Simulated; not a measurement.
# Ca3GeAu4Pb2, r2SCAN: a self-consistent calculation at fixed positions

Program: an electronic-structure code (development build), plane waves with its own PAW datasets. The cell is a crystal's, with a point defect. It was generated, and needn't be a real material.

## Input

Lengths are in Å, energies in eV and positions fractional. Keys for the starting density, mixing and convergence are left out.

```yaml
crystal:
  lattice:
    - [8.011201, -1.0e-06, -9.0e-06]
    - [-1.0e-06, 8.011202, -3.0e-06]
    - [-5.0e-06, -2.0e-06, 3.812647]
  atoms:
    - { symbol: Ca, position: [0.174772, 0.69557, 0.512549] }
    - { symbol: Ca, position: [0.357168, 0.170216, 0.487245] }
    - { symbol: Ca, position: [0.837389, 0.34001, 0.536328] }
    - { symbol: Ge, position: [0.681336, 0.809746, 0.53886] }
    - { symbol: Au, position: [0.628001, 0.115869, 0.015841] }
    - { symbol: Au, position: [0.874242, 0.622775, 0.97344] }
    - { symbol: Au, position: [0.381138, 0.872263, 0.024056] }
    - { symbol: Au, position: [0.124476, 0.370775, 0.976285] }
    - { symbol: Pb, position: [0.005755, 0.996757, 0.025811] }
    - { symbol: Pb, position: [0.50112, 0.500659, 0.997667] }
kpoints:
  mp_grid: { grid: [3, 3, 5], shift: [0.0, 0.0, 0.5] }
magnetization:
  spin_polarized: false
scf:
  occupations: { method: fermi_dirac }
  lower_state_search: "off"
hamiltonian:
  pseudopotentials: { kind: paw }
  xc: r2scan
basis:
  ecutwfc: 500
```

## Result

- Free energy: -86268.6455 eV per cell, -8626.8645 eV per atom (its zero depends on the PAW datasets)
- Energy extrapolated to zero smearing: -86268.5722 eV per cell
- Valence electrons: 148
- k-points at the start of the run: 23
- Spin: not polarised

Electrons near each atom are the smooth valence density's integral over a sphere (radii in Å: Ca 1.40, Ge 1.40, Au 1.40, Pb 1.40). The spheres may overlap, only waves up to 11 Å⁻¹ are summed, and the values aren't ionic charges.

| Atom | Electrons |
|---|---|
| Ca 1 | 8.45 |
| Ca 2 | 8.46 |
| Ca 3 | 8.47 |
| Ge 4 | 12.54 |
| Au 5 | 17.89 |
| Au 6 | 17.90 |
| Au 7 | 17.92 |
| Au 8 | 17.89 |
| Pb 9 | 12.00 |
| Pb 10 | 12.00 |

Long-wave Fourier components of the smooth valence density, as its integral over the cell times exp(-iG·r), in electrons:

| h k l | d, Å | Re | Im |
|---|---|---|---|
| 0 1 0 | 8.011 | 1.95 | 5.97 |
| 1 0 0 | 8.011 | -2.56 | 5.03 |
| 1 -1 0 | 5.665 | -14.2 | 1.69 |
| 1 1 0 | 5.665 | -22.1 | -1.81 |
| 0 2 0 | 4.006 | -0.04 | 4.05 |
| 2 0 0 | 4.006 | 3.88 | -2.06 |
| 0 0 1 | 3.813 | 43.6 | 3.69 |
| 1 -2 0 | 3.583 | -17.8 | -1.73 |
| 2 -1 0 | 3.583 | 15.1 | 2.21 |
| 1 2 0 | 3.583 | 19.3 | 1.19 |
| 2 1 0 | 3.583 | -15.3 | -7.98 |
| 1 0 -1 | 3.443 | 5.79 | -7.65 |
| 0 1 -1 | 3.443 | 0.59 | 2.74 |
| 0 1 1 | 3.443 | -2.50 | -11.3 |

This state isn't known to be the ground state.
